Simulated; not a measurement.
# Gd4Mg8, PBE +U: a self-consistent calculation at fixed positions

Program: an electronic-structure code (development build), plane waves with its own PAW datasets. The cell matches entry 1522432 of the Crystallography Open Database, at 1.039 times its volume per atom.

## Input

Lengths are in Å, energies in eV and positions fractional. Keys for the starting density, mixing and convergence are left out.

```yaml
crystal:
  lattice:
    - [4.34299088, 4.34299088, 8.68598177]
    - [8.68598177, 4.34299088, 4.34299088]
    - [4.34299088, 8.68598177, 4.34299088]
  atoms:
    - { symbol: Gd, position: [0.0, 0.0, 0.0], spin: 7.0 }
    - { symbol: Gd, position: [0.5, 0.5, 0.5], spin: 7.0 }
    - { symbol: Gd, position: [0.125, 0.125, 0.125], spin: 7.0 }
    - { symbol: Gd, position: [0.625, 0.625, 0.625], spin: 7.0 }
    - { symbol: Mg, position: [0.3125, 0.3125, 0.3125] }
    - { symbol: Mg, position: [0.8125, 0.8125, 0.8125] }
    - { symbol: Mg, position: [0.0625, 0.5625, 0.0625] }
    - { symbol: Mg, position: [0.5625, 0.0625, 0.5625] }
    - { symbol: Mg, position: [0.0625, 0.5625, 0.5625] }
    - { symbol: Mg, position: [0.5625, 0.0625, 0.0625] }
    - { symbol: Mg, position: [0.0625, 0.0625, 0.5625] }
    - { symbol: Mg, position: [0.5625, 0.5625, 0.0625] }
kpoints:
  mp_grid: { grid: [4, 4, 4], shift: [0.5, 0.5, 0.5] }
magnetization:
  spin_polarized: true
scf:
  occupations: { method: fermi_dirac }
  lower_state_search: "off"
hamiltonian:
  pseudopotentials: { kind: paw }
  xc: pbe
  hubbard:
    projectors: all-electron-ortho-atomic
    sites: [{ species: Gd, l: f, u_eff: 7.23 }]
basis:
  ecutwfc: 420
```

## Result

- Free energy: -52720.1443 eV per cell, -4393.3454 eV per atom (its zero depends on the PAW datasets)
- Energy extrapolated to zero smearing: -52719.9221 eV per cell
- Valence electrons: 152
- k-points at the start of the run: 10
- Spin: collinear
- Total spin moment of the cell: about 33.0 μB

Electrons near each atom are the smooth valence density's integral over a sphere (radii in Å: Gd 1.40, Mg 1.40). The spheres may overlap, only waves up to 11 Å⁻¹ are summed, and the values aren't ionic charges. The spin moments are the program's own, from other spheres that don't overlap.

| Atom | Electrons | Spin moment, μB |
|---|---|---|
| Gd 1 | 15.60 | 7.59 |
| Gd 2 | 15.60 | 7.59 |
| Gd 3 | 15.60 | 7.59 |
| Gd 4 | 15.60 | 7.59 |
| Mg 5 | 8.91 | 0.04 |
| Mg 6 | 8.91 | 0.04 |
| Mg 7 | 8.91 | 0.04 |
| Mg 8 | 8.91 | 0.04 |
| Mg 9 | 8.91 | 0.04 |
| Mg 10 | 8.91 | 0.04 |
| Mg 11 | 8.91 | 0.04 |
| Mg 12 | 8.91 | 0.04 |

Long-wave Fourier components of the smooth valence density, as its integral over the cell times exp(-iG·r), in electrons:

| h k l | d, Å | Re | Im |
|---|---|---|---|
| 0 1 1 | 5.015 | 4.29 | -4.29 |
| 1 0 1 | 5.015 | 4.29 | -4.29 |
| 1 1 0 | 5.015 | 4.29 | -4.29 |
| 2 2 2 | 5.015 | 4.30 | 4.30 |
| 0 1 -1 | 3.071 | 42.0 | 0.00 |
| 1 0 -1 | 3.071 | 42.0 | 0.00 |
| 1 -1 0 | 3.071 | 42.0 | 0.00 |
| 2 3 3 | 3.071 | 42.0 | 0.00 |
| 3 2 3 | 3.071 | 42.0 | 0.00 |
| 3 3 2 | 3.071 | 42.0 | 0.00 |
| 0 0 2 | 2.619 | 37.0 | -37.0 |
| 0 2 0 | 2.619 | 37.0 | -37.0 |
| 2 0 0 | 2.619 | 37.0 | -37.0 |
| 1 2 3 | 2.619 | 37.0 | 37.0 |

This state isn't known to be the ground state.
